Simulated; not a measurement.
# Nb3BeMn2Ge3, a composed functional: a self-consistent calculation at fixed positions

Program: an electronic-structure code (development build), plane waves with its own PAW datasets. The cell is a crystal's, with a point defect. It was generated, and needn't be a real material.

## Input

Lengths are in Å, energies in eV and positions fractional. Keys for the starting density, mixing and convergence are left out.

```yaml
crystal:
  lattice:
    - [6.309873, -0.071905, 0.066863]
    - [-3.217208, 5.527926, -0.045502]
    - [0.037122, -0.007738, 3.617165]
  atoms:
    - { symbol: Nb, position: [0.595592, 0.02264, 0.519204] }
    - { symbol: Nb, position: [0.428567, 0.430642, 0.5288] }
    - { symbol: Nb, position: [0.010406, 0.594718, 0.505406] }
    - { symbol: Be, position: [0.248029, 0.022586, 0.03098] }
    - { symbol: Mn, position: [0.750108, 0.747778, 0.989817] }
    - { symbol: Mn, position: [0.00032, 0.244402, 0.005766] }
    - { symbol: Ge, position: [0.333104, 0.643775, 0.969859] }
    - { symbol: Ge, position: [0.670173, 0.337712, 0.037978] }
    - { symbol: Ge, position: [0.004595, 0.009241, 0.535901] }
kpoints:
  mp_grid: { grid: [4, 4, 5], shift: [0.0, 0.5, 0.5] }
magnetization:
  spin_polarized: false
scf:
  occupations: { method: fermi_dirac, width: 0.0325 }
  lower_state_search: "off"
hamiltonian:
  pseudopotentials: { kind: paw }
  xc: { exchange: r2scan, correlation: pbe }
basis:
  ecutwfc: 500
```

## Result

- Free energy: -34497.2078 eV per cell, -3833.0231 eV per atom (its zero depends on the PAW datasets)
- Energy extrapolated to zero smearing: -34497.1953 eV per cell
- Valence electrons: 113
- k-points at the start of the run: 40
- Spin: not polarised

Electrons near each atom are the smooth valence density's integral over a sphere (radii in Å: Nb 1.40, Be 1.31, Mn 1.40, Ge 1.40). The spheres may overlap, only waves up to 11 Å⁻¹ are summed, and the values aren't ionic charges.

| Atom | Electrons |
|---|---|
| Nb 1 | 11.42 |
| Nb 2 | 11.60 |
| Nb 3 | 11.43 |
| Be 4 | 2.03 |
| Mn 5 | 15.05 |
| Mn 6 | 15.08 |
| Ge 7 | 13.82 |
| Ge 8 | 13.77 |
| Ge 9 | 13.72 |

Long-wave Fourier components of the smooth valence density, as its integral over the cell times exp(-iG·r), in electrons:

| h k l | d, Å | Re | Im |
|---|---|---|---|
| 1 -1 0 | 5.524 | 7.71 | 12.4 |
| 0 1 0 | 5.491 | -7.94 | -1.78 |
| 1 0 0 | 5.417 | 5.99 | 12.4 |
| 0 0 1 | 3.616 | 10.2 | 4.81 |
| 1 -2 0 | 3.198 | 8.35 | -0.66 |
| 2 -1 0 | 3.154 | 20.5 | 7.28 |
| 1 1 0 | 3.135 | 12.9 | 3.18 |
| 1 -1 1 | 3.054 | -5.33 | 14.2 |
| 1 0 1 | 3.030 | -0.51 | 10.1 |
| 0 1 -1 | 3.026 | -10.7 | -1.71 |
| 0 1 1 | 3.015 | -18.4 | 1.49 |
| 1 -1 -1 | 2.998 | 2.23 | 6.87 |
| 1 0 -1 | 2.986 | -6.46 | 9.18 |
| 2 -2 0 | 2.762 | 10.2 | 3.05 |

This state isn't known to be the ground state.
